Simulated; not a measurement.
# Cl2H2Ca2, r2SCAN: a self-consistent calculation at fixed positions

Program: an electronic-structure code (development build), plane waves with its own PAW datasets. The cell matches entry 1534948 of the Crystallography Open Database, at 1.011 times its volume per atom.

## Input

Lengths are in Å, energies in eV and positions fractional. Keys for the starting density, mixing and convergence are left out.

```yaml
crystal:
  lattice:
    - [3.858003, 0.0, 0.0]
    - [0.0, 3.858003, 0.0]
    - [0.0, 0.0, 6.861905]
  atoms:
    - { symbol: Cl, position: [0.25, 0.25, 0.6495] }
    - { symbol: Cl, position: [0.75, 0.75, 0.3505] }
    - { symbol: H, position: [0.75, 0.25, 0.0] }
    - { symbol: H, position: [0.25, 0.75, 0.0] }
    - { symbol: Ca, position: [0.25, 0.25, 0.1949] }
    - { symbol: Ca, position: [0.75, 0.75, 0.8051] }
kpoints:
  mp_grid: { grid: [5, 5, 3], shift: [0.0, 0.0, 0.0] }
magnetization:
  spin_polarized: false
scf:
  occupations: { method: fermi_dirac }
  lower_state_search: "off"
hamiltonian:
  pseudopotentials: { kind: paw }
  xc: r2scan
basis:
  ecutwfc: 500
```

## Result

- Free energy: -5852.7480 eV per cell, -975.4580 eV per atom (its zero depends on the PAW datasets)
- Energy extrapolated to zero smearing: -5852.7480 eV per cell
- Valence electrons: 36
- k-points at the start of the run: 12
- Spin: not polarised

Electrons near each atom are the smooth valence density's integral over a sphere (radii in Å: Cl 1.28, H 0.66, Ca 1.40). The spheres may overlap, only waves up to 11 Å⁻¹ are summed, and the values aren't ionic charges.

| Atom | Electrons |
|---|---|
| Cl 1 | 6.27 |
| Cl 2 | 6.27 |
| H 3 | 0.68 |
| H 4 | 0.68 |
| Ca 5 | 8.37 |
| Ca 6 | 8.37 |

Long-wave Fourier components of the smooth valence density, as its integral over the cell times exp(-iG·r), in electrons:

| h k l | d, Å | Re | Im |
|---|---|---|---|
| 0 0 1 | 6.862 | 0.57 | 0.00 |
| 0 0 2 | 3.431 | -10.2 | 0.00 |
| 0 1 1 | 3.363 | -4.83 | 0.00 |
| 0 1 -1 | 3.363 | 4.83 | 0.00 |
| 1 0 1 | 3.363 | -4.83 | 0.00 |
| 1 0 -1 | 3.363 | 4.83 | 0.00 |
| 1 1 0 | 2.728 | -14.9 | 0.00 |
| 1 -1 0 | 2.728 | 14.9 | 0.00 |
| 0 1 2 | 2.564 | -11.4 | 0.00 |
| 0 1 -2 | 2.564 | 11.4 | 0.00 |
| 1 0 2 | 2.564 | -11.4 | 0.00 |
| 1 0 -2 | 2.564 | 11.4 | 0.00 |
| 1 1 1 | 2.535 | 1.29 | 0.00 |
| 1 1 -1 | 2.535 | 1.29 | 0.00 |

This state isn't known to be the ground state.
